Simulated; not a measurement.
# Bi2HoC2O8, a composed functional: a self-consistent calculation at fixed positions

Program: an electronic-structure code (development build), plane waves with its own PAW datasets. The cell is a known structure type with other elements put in, at an estimated volume. It was generated, and needn't be a real material.

## Input

Lengths are in Å, energies in eV and positions fractional. Keys for the starting density, mixing and convergence are left out.

```yaml
crystal:
  lattice:
    - [0.0, 3.775146, 0.0]
    - [3.773846, 0.0, 0.0]
    - [1.886923, 1.887573, -10.865723]
  atoms:
    - { symbol: Bi, position: [0.69085, 0.69085, 0.6183] }
    - { symbol: Bi, position: [0.30915, 0.30915, 0.3817] }
    - { symbol: Ho, position: [0.5, 0.5, 0.0] }
    - { symbol: C, position: [0.9107, 0.9107, 0.1786] }
    - { symbol: C, position: [0.0893, 0.0893, 0.8214] }
    - { symbol: O, position: [0.2558, 0.7558, 0.4884] }
    - { symbol: O, position: [0.7442, 0.2442, 0.5116] }
    - { symbol: O, position: [0.6449, 0.9379, 0.1242] }
    - { symbol: O, position: [0.2309, 0.9379, 0.1242] }
    - { symbol: O, position: [0.3551, 0.0621, 0.8758] }
    - { symbol: O, position: [0.7691, 0.0621, 0.8758] }
    - { symbol: O, position: [0.8498, 0.8498, 0.3004] }
    - { symbol: O, position: [0.1502, 0.1502, 0.6996] }
kpoints:
  mp_grid: { grid: [5, 5, 2], shift: [0.0, 0.0, 0.0] }
magnetization:
  spin_polarized: false
scf:
  occupations: { method: fermi_dirac }
  lower_state_search: standard
hamiltonian:
  pseudopotentials: { kind: paw }
  xc: { exchange: r2scan, correlation: pbesol }
basis:
  ecutwfc: 500
```

## Result

- Free energy: -41245.3426 eV per cell, -3172.7187 eV per atom (its zero depends on the PAW datasets)
- Energy extrapolated to zero smearing: -41245.1089 eV per cell
- Valence electrons: 107
- k-points at the start of the run: 26
- Spin: not polarised

Electrons near each atom are the smooth valence density's integral over a sphere (radii in Å: Bi 1.40, Ho 1.40, C 1.06, O 0.95). The spheres may overlap, only waves up to 11 Å⁻¹ are summed, and the values aren't ionic charges.

| Atom | Electrons |
|---|---|
| Bi 1 | 12.63 |
| Bi 2 | 12.63 |
| Ho 3 | 18.96 |
| C 4 | 6.12 |
| C 5 | 6.12 |
| O 6 | 5.75 |
| O 7 | 5.75 |
| O 8 | 6.20 |
| O 9 | 6.19 |
| O 10 | 6.20 |
| O 11 | 6.19 |
| O 12 | 5.94 |
| O 13 | 5.94 |

Long-wave Fourier components of the smooth valence density, as its integral over the cell times exp(-iG·r), in electrons:

| h k l | d, Å | Re | Im |
|---|---|---|---|
| 0 0 1 | 10.866 | 3.94 | 0.00 |
| 0 0 2 | 5.433 | 18.2 | 0.00 |
| 1 0 0 | 3.719 | -17.4 | 0.00 |
| 1 0 1 | 3.719 | -17.4 | 0.00 |
| 0 1 0 | 3.718 | 6.75 | 0.00 |
| 0 1 1 | 3.718 | 6.75 | 0.00 |
| 0 0 3 | 3.622 | 6.77 | 0.00 |
| 1 0 2 | 3.348 | -9.34 | 0.00 |
| 1 0 -1 | 3.348 | -9.34 | 0.00 |
| 0 1 2 | 3.347 | -2.20 | 0.00 |
| 0 1 -1 | 3.347 | -2.20 | 0.00 |
| 1 0 3 | 2.850 | -30.7 | 0.00 |
| 1 0 -2 | 2.850 | -30.7 | 0.00 |
| 0 1 3 | 2.850 | -35.7 | 0.00 |

This state isn't known to be the ground state.
